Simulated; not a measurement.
# Mn4Co4Si4, PBE: a self-consistent calculation at fixed positions

Program: an electronic-structure code (development build), plane waves with its own PAW datasets. The cell is strained, with displaced atoms. It was generated, and needn't be a real material.

## Input

Lengths are in Å, energies in eV and positions fractional. Keys for the starting density, mixing and convergence are left out.

```yaml
crystal:
  lattice:
    - [5.931497, -0.017497, 0.006095]
    - [-0.011017, 3.747718, -0.017986]
    - [0.007134, -0.033434, 6.868178]
  atoms:
    - { symbol: Mn, position: [0.967473, 0.254082, 0.158764] }
    - { symbol: Mn, position: [0.547395, 0.768653, 0.671324] }
    - { symbol: Mn, position: [0.446056, 0.252563, 0.348761] }
    - { symbol: Mn, position: [0.042785, 0.786024, 0.849498] }
    - { symbol: Co, position: [0.184348, 0.232759, 0.578837] }
    - { symbol: Co, position: [0.329616, 0.785486, 0.056299] }
    - { symbol: Co, position: [0.684742, 0.289635, 0.923061] }
    - { symbol: Co, position: [0.803141, 0.723326, 0.443496] }
    - { symbol: Si, position: [0.769832, 0.228689, 0.641994] }
    - { symbol: Si, position: [0.734322, 0.742846, 0.115036] }
    - { symbol: Si, position: [0.266111, 0.285815, 0.877882] }
    - { symbol: Si, position: [0.216119, 0.769283, 0.367685] }
kpoints:
  mp_grid: { grid: [3, 5, 3], shift: [0.5, 0.5, 0.0] }
magnetization:
  spin_polarized: false
scf:
  occupations: { method: fermi_dirac }
  lower_state_search: "off"
hamiltonian:
  pseudopotentials: { kind: paw }
  xc: pbe
basis:
  ecutwfc: 420
```

## Result

- Free energy: -38641.7159 eV per cell, -3220.1430 eV per atom (its zero depends on the PAW datasets)
- Energy extrapolated to zero smearing: -38641.3153 eV per cell
- Valence electrons: 144
- k-points at the start of the run: 23
- Spin: not polarised

Electrons near each atom are the smooth valence density's integral over a sphere (radii in Å: Mn 1.40, Co 1.39, Si 1.40). The spheres may overlap, only waves up to 11 Å⁻¹ are summed, and the values aren't ionic charges.

| Atom | Electrons |
|---|---|
| Mn 1 | 14.65 |
| Mn 2 | 14.82 |
| Mn 3 | 14.68 |
| Mn 4 | 14.83 |
| Co 5 | 17.21 |
| Co 6 | 17.22 |
| Co 7 | 17.35 |
| Co 8 | 17.10 |
| Si 9 | 4.27 |
| Si 10 | 3.94 |
| Si 11 | 4.14 |
| Si 12 | 3.86 |

Long-wave Fourier components of the smooth valence density, as the integral over the cell of the density times exp(-iG·r), in electrons:

| h k l | d, Å | Re | Im |
|---|---|---|---|
| 0 0 1 | 6.868 | 1.63 | 4.69 |
| 1 0 0 | 5.931 | -1.34 | -0.26 |
| 1 0 1 | 4.494 | 2.39 | -1.83 |
| 1 0 -1 | 4.484 | 5.69 | -0.33 |
| 0 1 0 | 3.748 | 2.35 | -0.40 |
| 0 0 2 | 3.434 | 17.3 | 1.56 |
| 0 1 -1 | 3.303 | 12.2 | -0.69 |
| 0 1 1 | 3.276 | -10.4 | 3.90 |
| 1 -1 0 | 3.177 | 3.88 | -6.43 |
| 1 1 0 | 3.160 | -2.16 | -11.3 |
| 1 0 2 | 2.974 | -19.7 | -2.14 |
| 1 0 -2 | 2.969 | 19.1 | 2.64 |
| 2 0 0 | 2.966 | -3.05 | -0.74 |
| 1 -1 1 | 2.893 | -41.9 | 0.88 |

This state isn't known to be the ground state. Spin polarisation was switched off, and a magnetic state may lie much lower.
